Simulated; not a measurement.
# Sc2Cd6, PBE: a self-consistent calculation at fixed positions

Program: an electronic-structure code (development build), plane waves with its own PAW datasets. The cell is strained, with displaced atoms. It was generated, and needn't be a real material.

## Input

Lengths are in Å, energies in eV and positions fractional. Keys for the starting density, mixing and convergence are left out.

```yaml
crystal:
  lattice:
    - [3.214921, 5.362652, 0.171258]
    - [-3.231385, 5.372158, 0.173633]
    - [-0.001821, 0.152661, 4.788754]
  atoms:
    - { symbol: Sc, position: [0.280884, 0.327455, 0.225697] }
    - { symbol: Sc, position: [0.707729, 0.662611, 0.723183] }
    - { symbol: Cd, position: [0.82802, 0.855526, 0.254293] }
    - { symbol: Cd, position: [0.206033, 0.636348, 0.745408] }
    - { symbol: Cd, position: [0.314874, 0.85795, 0.253349] }
    - { symbol: Cd, position: [0.171009, 0.183685, 0.701331] }
    - { symbol: Cd, position: [0.810718, 0.378743, 0.217182] }
    - { symbol: Cd, position: [0.707029, 0.200521, 0.72716] }
kpoints:
  mp_grid: { grid: [3, 3, 4], shift: [0.0, 0.5, 0.5] }
magnetization:
  spin_polarized: false
scf:
  occupations: { method: fermi_dirac, width: 0.033 }
  lower_state_search: "off"
hamiltonian:
  pseudopotentials: { kind: paw }
  xc: pbe
basis:
  ecutwfc: 420
```

## Result

- Free energy: -53798.7449 eV per cell, -6724.8431 eV per atom (its zero depends on the PAW datasets)
- Energy extrapolated to zero smearing: -53798.7328 eV per cell
- Valence electrons: 142
- k-points at the start of the run: 18
- Spin: not polarised

Electrons near each atom are the smooth valence density's integral over a sphere (radii in Å: Sc 1.40, Cd 1.40). The spheres may overlap, only waves up to 11 Å⁻¹ are summed, and the values aren't ionic charges.

| Atom | Electrons |
|---|---|
| Sc 1 | 9.60 |
| Sc 2 | 9.55 |
| Cd 3 | 18.83 |
| Cd 4 | 18.85 |
| Cd 5 | 18.83 |
| Cd 6 | 18.95 |
| Cd 7 | 18.94 |
| Cd 8 | 18.84 |

Long-wave Fourier components of the smooth valence density, as its integral over the cell times exp(-iG·r), in electrons:

| h k l | d, Å | Re | Im |
|---|---|---|---|
| 0 1 0 | 5.531 | 1.10 | -4.39 |
| 1 0 0 | 5.517 | 12.2 | 0.10 |
| 1 1 0 | 5.359 | 7.84 | -6.21 |
| 0 0 1 | 4.781 | -5.47 | -0.62 |
| 1 1 1 | 3.687 | -11.1 | 7.00 |
| 0 1 1 | 3.679 | 12.1 | -6.85 |
| 1 0 1 | 3.673 | 11.4 | 2.71 |
| 0 1 -1 | 3.559 | -21.5 | 9.01 |
| 1 0 -1 | 3.557 | -12.3 | 2.96 |
| 1 1 -1 | 3.460 | 14.6 | -5.45 |
| 1 -1 0 | 3.223 | -12.6 | 0.51 |
| 1 2 0 | 3.129 | -16.6 | 0.49 |
| 2 1 0 | 3.121 | -13.9 | 8.27 |
| 0 2 0 | 2.766 | -31.6 | 7.66 |

This state isn't known to be the ground state.
